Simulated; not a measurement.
# B2Ru3Sc, revPBE: a self-consistent calculation at fixed positions

Program: an electronic-structure code (development build), plane waves with its own PAW datasets. The cell is a known structure type with other elements put in, then strained and with its atoms displaced. It was generated, and needn't be a real material.

## Input

Lengths are in Å, energies in eV and positions fractional. Keys for the starting density, mixing and convergence are left out.

```yaml
crystal:
  lattice:
    - [5.342289, 0.076458, 0.033626]
    - [2.604857, -4.510278, -0.062468]
    - [0.044865, -0.051497, -2.995355]
  atoms:
    - { symbol: B, position: [0.363005, 0.300645, 0.995068] }
    - { symbol: B, position: [0.675992, 0.643262, 0.98684] }
    - { symbol: Ru, position: [0.462397, 0.498089, 0.494949] }
    - { symbol: Ru, position: [0.953948, 0.508897, 0.491759] }
    - { symbol: Ru, position: [0.510996, 0.957708, 0.503052] }
    - { symbol: Sc, position: [0.025617, 0.978293, 0.980052] }
kpoints:
  mp_grid: { grid: [4, 4, 6], shift: [0.5, 0.0, 0.0] }
magnetization:
  spin_polarized: false
scf:
  occupations: { method: fermi_dirac }
  lower_state_search: "off"
hamiltonian:
  pseudopotentials: { kind: paw }
  xc: revpbe
basis:
  ecutwfc: 420
```

## Result

- Free energy: -20105.2998 eV per cell, -3350.8833 eV per atom (its zero depends on the PAW datasets)
- Energy extrapolated to zero smearing: -20105.2463 eV per cell
- Valence electrons: 65
- k-points at the start of the run: 48
- Spin: not polarised

Electrons near each atom are the smooth valence density's integral over a sphere (radii in Å: B 1.15, Ru 1.40, Sc 1.40). The spheres may overlap, only waves up to 11 Å⁻¹ are summed, and the values aren't ionic charges.

| Atom | Electrons |
|---|---|
| B 1 | 3.27 |
| B 2 | 3.69 |
| Ru 3 | 15.81 |
| Ru 4 | 15.79 |
| Ru 5 | 15.87 |
| Sc 6 | 9.58 |

Long-wave Fourier components of the smooth valence density, as its integral over the cell times exp(-iG·r), in electrons:

| h k l | d, Å | Re | Im |
|---|---|---|---|
| 1 0 0 | 4.665 | -7.04 | 0.49 |
| 1 1 0 | 4.547 | -6.14 | -2.64 |
| 0 1 0 | 4.545 | -6.87 | 4.69 |
| 0 0 1 | 2.994 | -19.9 | 0.35 |
| 2 1 0 | 2.670 | 1.22 | -8.59 |
| 1 -1 0 | 2.669 | -0.38 | -0.59 |
| 1 2 0 | 2.603 | 0.16 | -3.40 |
| 0 1 1 | 2.541 | 12.6 | -0.50 |
| 1 0 -1 | 2.531 | 12.2 | -1.96 |
| 1 1 1 | 2.530 | 12.4 | 1.88 |
| 1 0 1 | 2.509 | 12.3 | -1.38 |
| 1 1 -1 | 2.472 | 11.9 | 0.62 |
| 0 1 -1 | 2.462 | 12.4 | -3.24 |
| 2 0 0 | 2.332 | 23.7 | 4.95 |

This state isn't known to be the ground state.
